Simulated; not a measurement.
# Fe2B2Tm, PBE +U: a self-consistent calculation at fixed positions

Program: an electronic-structure code (development build), plane waves with its own PAW datasets. The cell matches entry 1510692 of the Crystallography Open Database, at 0.995 times its volume per atom.

## Input

Lengths are in Å, energies in eV and positions fractional. Keys for the starting density, mixing and convergence are left out.

```yaml
crystal:
  lattice:
    - [-1.75080835, 1.75080835, 4.66382995]
    - [1.75080835, -1.75080835, 4.66382995]
    - [1.75080835, 1.75080835, -4.66382995]
  atoms:
    - { symbol: Fe, position: [0.75, 0.25, 0.5] }
    - { symbol: Fe, position: [0.25, 0.75, 0.5] }
    - { symbol: B, position: [0.375, 0.375, 0.0] }
    - { symbol: B, position: [0.625, 0.625, 0.0] }
    - { symbol: Tm, position: [0.0, 0.0, 0.0] }
kpoints:
  mp_grid: { grid: [6, 6, 7], shift: [0.5, 0.5, 0.0] }
magnetization:
  spin_polarized: true
scf:
  occupations: { method: gaussian, width: 0.222 }
hamiltonian:
  pseudopotentials: { kind: paw }
  xc: pbe
  hubbard:
    projectors: all-electron-ortho-atomic
    sites:
      - { species: Fe, l: d, u: 7.39, j: 0.41 }
      - { species: Tm, l: f, u: 6.77, j: 0.67 }
basis:
  ecutwfc: 420
```

## Result

- Free energy: -22175.6153 eV per cell, -4435.1231 eV per atom (its zero depends on the PAW datasets)
- Energy extrapolated to zero smearing: -22175.5891 eV per cell
- Valence electrons: 61
- k-points at the start of the run: 126 (the crystal's symmetry wasn't imposed)
- Spin: collinear
- Total spin moment of the cell: about 6.8 μB

Electrons near each atom are the smooth valence density's integral over a sphere (radii in Å: Fe 1.40, B 1.15, Tm 1.40). The spheres may overlap, only waves up to 11 Å⁻¹ are summed, and the values aren't ionic charges. The spin moments are the program's own, from other spheres that don't overlap.

| Atom | Electrons | Spin moment, μB |
|---|---|---|
| Fe 1 | 16.33 | 2.48 |
| Fe 2 | 16.33 | 2.48 |
| B 3 | 2.97 | -0.18 |
| B 4 | 2.97 | -0.18 |
| Tm 5 | 20.92 | 1.94 |

Long-wave Fourier components of the smooth valence density, as its integral over the cell times exp(-iG·r), in electrons:

| h k l | d, Å | Re | Im |
|---|---|---|---|
| 1 1 -1 | 4.664 | -8.41 | 0.00 |
| 0 1 0 | 3.278 | 14.2 | 0.00 |
| 0 1 -1 | 3.278 | 14.2 | 0.00 |
| 1 0 0 | 3.278 | 14.1 | 0.00 |
| 1 0 -1 | 3.278 | 14.2 | 0.00 |
| 0 0 1 | 2.476 | -4.63 | 0.00 |
| 1 -1 0 | 2.476 | -4.62 | 0.00 |
| 2 2 -2 | 2.332 | 30.6 | 0.00 |
| 1 2 -2 | 2.325 | 14.2 | 0.00 |
| 1 2 -1 | 2.325 | 14.2 | 0.00 |
| 2 1 -2 | 2.325 | 14.2 | 0.00 |
| 2 1 -1 | 2.325 | 14.2 | 0.00 |
| 0 2 -1 | 2.187 | 30.6 | 0.00 |
| 1 1 0 | 2.187 | 30.6 | 0.00 |

A later search on this cell and these settings reached a lower state, so the state above isn't the ground state. An open f shell has many self-consistent states, and a run often ends in a higher one.
